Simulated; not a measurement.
# Rh2YSi2, PBE: a self-consistent calculation at fixed positions

Program: an electronic-structure code (development build), plane waves with its own PAW datasets. The cell is strained, with displaced atoms. It was generated, and needn't be a real material.

## Input

Lengths are in Å, energies in eV and positions fractional. Keys for the starting density, mixing and convergence are left out.

```yaml
crystal:
  lattice:
    - [-0.121522, 3.979575, -0.017783]
    - [4.178076, -0.121522, -0.010015]
    - [2.0406, 1.950907, -5.134655]
  atoms:
    - { symbol: Rh, position: [0.681662, 0.177987, 0.498774] }
    - { symbol: Rh, position: [0.281728, 0.779133, 0.46973] }
    - { symbol: "Y", position: [0.895081, 0.91453, 0.054623] }
    - { symbol: Si, position: [0.363348, 0.40771, 0.229893] }
    - { symbol: Si, position: [0.604956, 0.64644, 0.748779] }
kpoints:
  mp_grid: { grid: [5, 5, 4], shift: [0.0, 0.5, 0.0] }
magnetization:
  spin_polarized: false
scf:
  occupations: { method: fermi_dirac }
  lower_state_search: "off"
hamiltonian:
  pseudopotentials: { kind: paw }
  xc: pbe
basis:
  ecutwfc: 420
```

## Result

- Free energy: -17928.6772 eV per cell, -3585.7354 eV per atom (its zero depends on the PAW datasets)
- Energy extrapolated to zero smearing: -17928.6209 eV per cell
- Valence electrons: 53
- k-points at the start of the run: 51
- Spin: not polarised

Electrons near each atom are the smooth valence density's integral over a sphere (radii in Å: Rh 1.40, Y 1.40, Si 1.40). The spheres may overlap, only waves up to 11 Å⁻¹ are summed, and the values aren't ionic charges.

| Atom | Electrons |
|---|---|
| Rh 1 | 16.75 |
| Rh 2 | 16.72 |
| Y 3 | 9.00 |
| Si 4 | 3.90 |
| Si 5 | 3.93 |

Long-wave Fourier components of the smooth valence density, as its integral over the cell times exp(-iG·r), in electrons:

| h k l | d, Å | Re | Im |
|---|---|---|---|
| 0 0 1 | 5.121 | -20.5 | -5.60 |
| 0 1 1 | 3.871 | -1.66 | 0.30 |
| 0 1 0 | 3.857 | 11.0 | 5.02 |
| 1 0 1 | 3.716 | 9.08 | 2.82 |
| 1 0 0 | 3.694 | -5.10 | 2.88 |
| 1 -1 0 | 2.967 | -14.1 | 1.70 |
| 1 1 1 | 2.796 | -11.4 | -2.40 |
| 0 1 2 | 2.649 | 7.75 | 0.15 |
| 0 1 -1 | 2.635 | -3.94 | 2.95 |
| 1 0 2 | 2.601 | 2.84 | -0.67 |
| 1 0 -1 | 2.578 | 10.4 | 3.73 |
| 1 -1 1 | 2.571 | 22.6 | 0.46 |
| 1 -1 -1 | 2.564 | 22.1 | -0.29 |
| 0 0 2 | 2.560 | 19.7 | 0.65 |

This state isn't known to be the ground state.
